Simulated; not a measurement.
# F6Pt, PBE: a self-consistent calculation at fixed positions

Program: an electronic-structure code (development build), plane waves with its own PAW datasets. The system is an isolated atom, molecule or cluster in a periodic box.

## Input

Lengths are in Å, energies in eV and positions fractional. Keys for the starting density, mixing and convergence are left out.

```yaml
crystal:
  lattice:
    - [11.572999, 0.0, 0.0]
    - [0.0, 11.275963, 0.0]
    - [0.0, 0.0, 11.870622]
  atoms:
    - { symbol: F, position: [0.476021445, 0.574564975, 0.63081659], spin: 1.35 }
    - { symbol: F, position: [0.586212133, 0.385161236, 0.564983896], spin: 1.35 }
    - { symbol: F, position: [0.631714478, 0.581350164, 0.490357026], spin: -1.35 }
    - { symbol: F, position: [0.368285522, 0.417887692, 0.509374432], spin: -1.35 }
    - { symbol: F, position: [0.417487727, 0.614838764, 0.434398169], spin: -1.35 }
    - { symbol: Pt, position: [0.499744292, 0.499154177, 0.500492698], spin: 0.46 }
    - { symbol: F, position: [0.525144982, 0.424675165, 0.36918341], spin: -1.35 }
kpoints:
  mp_grid: { grid: [1, 1, 1], shift: [0.0, 0.0, 0.0] }
magnetization:
  spin_polarized: true
scf:
  occupations: { method: fermi_dirac }
  lower_state_search: "off"
hamiltonian:
  pseudopotentials: { kind: paw }
  xc: pbe
basis:
  ecutwfc: 420
```

## Result

- Free energy: -17363.7124 eV per cell, -2480.5303 eV per atom (its zero depends on the PAW datasets)
- Valence electrons: 60
- Spin: collinear
- Total spin moment of the cell: about -2.0 μB

Electrons near each atom are the smooth valence density's integral over a sphere (radii in Å: F 0.96, Pt 1.40). The spheres may overlap, only waves up to 11 Å⁻¹ are summed, and the values aren't ionic charges. The spin moments are the program's own, from other spheres that don't overlap.

| Atom | Electrons | Spin moment, μB |
|---|---|---|
| F 1 | 6.74 | -0.15 |
| F 2 | 6.72 | -0.15 |
| F 3 | 6.73 | -0.15 |
| F 4 | 6.74 | -0.16 |
| F 5 | 6.73 | -0.15 |
| Pt 6 | 19.15 | -0.65 |
| F 7 | 6.73 | -0.15 |

Long-wave Fourier components of the smooth valence density, as its integral over the cell times exp(-iG·r), in electrons:

| h k l | d, Å | Re | Im |
|---|---|---|---|
| 0 0 1 | 11.871 | -52.9 | 0.01 |
| 1 0 0 | 11.573 | -51.9 | 0.17 |
| 0 1 0 | 11.276 | -51.6 | -0.14 |
| 1 0 1 | 8.287 | 44.7 | -0.14 |
| 1 0 -1 | 8.287 | 45.9 | -0.15 |
| 0 1 1 | 8.175 | 45.1 | 0.11 |
| 0 1 -1 | 8.175 | 46.1 | 0.17 |
| 1 1 0 | 8.076 | 45.5 | -0.06 |
| 1 -1 0 | 8.076 | 44.3 | -0.21 |
| 1 1 1 | 6.677 | -37.9 | 0.07 |
| 1 1 -1 | 6.677 | -40.5 | 0.02 |
| 1 -1 1 | 6.677 | -40.3 | 0.19 |
| 1 -1 -1 | 6.677 | -38.5 | 0.19 |
| 0 0 2 | 5.935 | 36.1 | -0.03 |

This state isn't known to be the ground state.
